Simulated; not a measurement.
# Sn4Pd4Ce4, LDA: a self-consistent calculation at fixed positions

Program: an electronic-structure code (development build), plane waves with its own PAW datasets. The cell is a slab in vacuum. It was generated, and needn't be a real material.

## Input

Lengths are in Å, energies in eV and positions fractional. Keys for the starting density, mixing and convergence are left out.

```yaml
crystal:
  lattice:
    - [7.874116, 0.0, 0.0]
    - [0.034567, -4.65542, 0.0]
    - [0.0, 0.0, 23.18491722]
  atoms:
    - { symbol: Sn, position: [0.384705, 0.266274, 0.63338234] }
    - { symbol: Sn, position: [0.887997, 0.77932, 0.5967175] }
    - { symbol: Sn, position: [0.099445, 0.22028, 0.46583019] }
    - { symbol: Sn, position: [0.592523, 0.744504, 0.43654653] }
    - { symbol: Pd, position: [0.076325, 0.186978, 0.59291829] }
    - { symbol: Pd, position: [0.607093, 0.73663, 0.62617438] }
    - { symbol: Pd, position: [0.368398, 0.263442, 0.44067124] }
    - { symbol: Pd, position: [0.876988, 0.781443, 0.48095126] }
    - { symbol: Ce, position: [0.714333, 0.175852, 0.53819853] }
    - { symbol: Ce, position: [0.181275, 0.786028, 0.36994413] }
    - { symbol: Ce, position: [0.837569, 0.332369, 0.36661766] }
    - { symbol: Ce, position: [0.342176, 0.752107, 0.54260544] }
kpoints:
  mp_grid: { grid: [3, 4, 1], shift: [0.0, 0.5, 0.0] }
magnetization:
  spin_polarized: false
scf:
  occupations: { method: fermi_dirac }
  lower_state_search: "off"
hamiltonian:
  pseudopotentials: { kind: paw }
  xc: lda
efield:
  axis: 3
  dipole_correction: true
basis:
  ecutwfc: 420
```

## Result

- Free energy: -76485.0736 eV per cell, -6373.7561 eV per atom (its zero depends on the PAW datasets)
- Energy extrapolated to zero smearing: -76484.4714 eV per cell
- Valence electrons: 176
- k-points at the start of the run: 6
- Spin: not polarised

Electrons near each atom are the smooth valence density's integral over a sphere (radii in Å: Sn 1.40, Pd 1.40, Ce 1.40). The spheres may overlap, only waves up to 11 Å⁻¹ are summed, and the values aren't ionic charges.

| Atom | Electrons |
|---|---|
| Sn 1 | 12.28 |
| Sn 2 | 12.71 |
| Sn 3 | 12.71 |
| Sn 4 | 12.45 |
| Pd 5 | 17.37 |
| Pd 6 | 17.42 |
| Pd 7 | 17.52 |
| Pd 8 | 17.50 |
| Ce 9 | 9.51 |
| Ce 10 | 9.31 |
| Ce 11 | 9.32 |
| Ce 12 | 9.34 |

Long-wave Fourier components of the smooth valence density, as the integral over the cell of the density times exp(-iG·r), in electrons:

| h k l | d, Å | Re | Im |
|---|---|---|---|
| 0 0 1 | 23.185 | -147 | 12.4 |
| 0 0 2 | 11.592 | 78.8 | -16.8 |
| 1 0 0 | 7.874 | 4.10 | 2.30 |
| 0 0 3 | 7.728 | -8.04 | 8.72 |
| 1 0 1 | 7.456 | -9.29 | -9.19 |
| 1 0 -1 | 7.456 | -1.35 | 4.79 |
| 1 0 2 | 6.513 | 15.0 | 6.45 |
| 1 0 -2 | 6.513 | 1.00 | -2.40 |
| 0 0 4 | 5.796 | -33.0 | 9.75 |
| 1 0 3 | 5.516 | -17.9 | 5.81 |
| 1 0 -3 | 5.516 | -1.60 | -10.1 |
| 1 0 4 | 4.668 | 15.6 | -17.6 |
| 1 0 -4 | 4.668 | 1.70 | 23.6 |
| 0 1 0 | 4.655 | 10.3 | 2.54 |

This state isn't known to be the ground state. Spin polarisation was switched off, and a magnetic state may lie much lower.
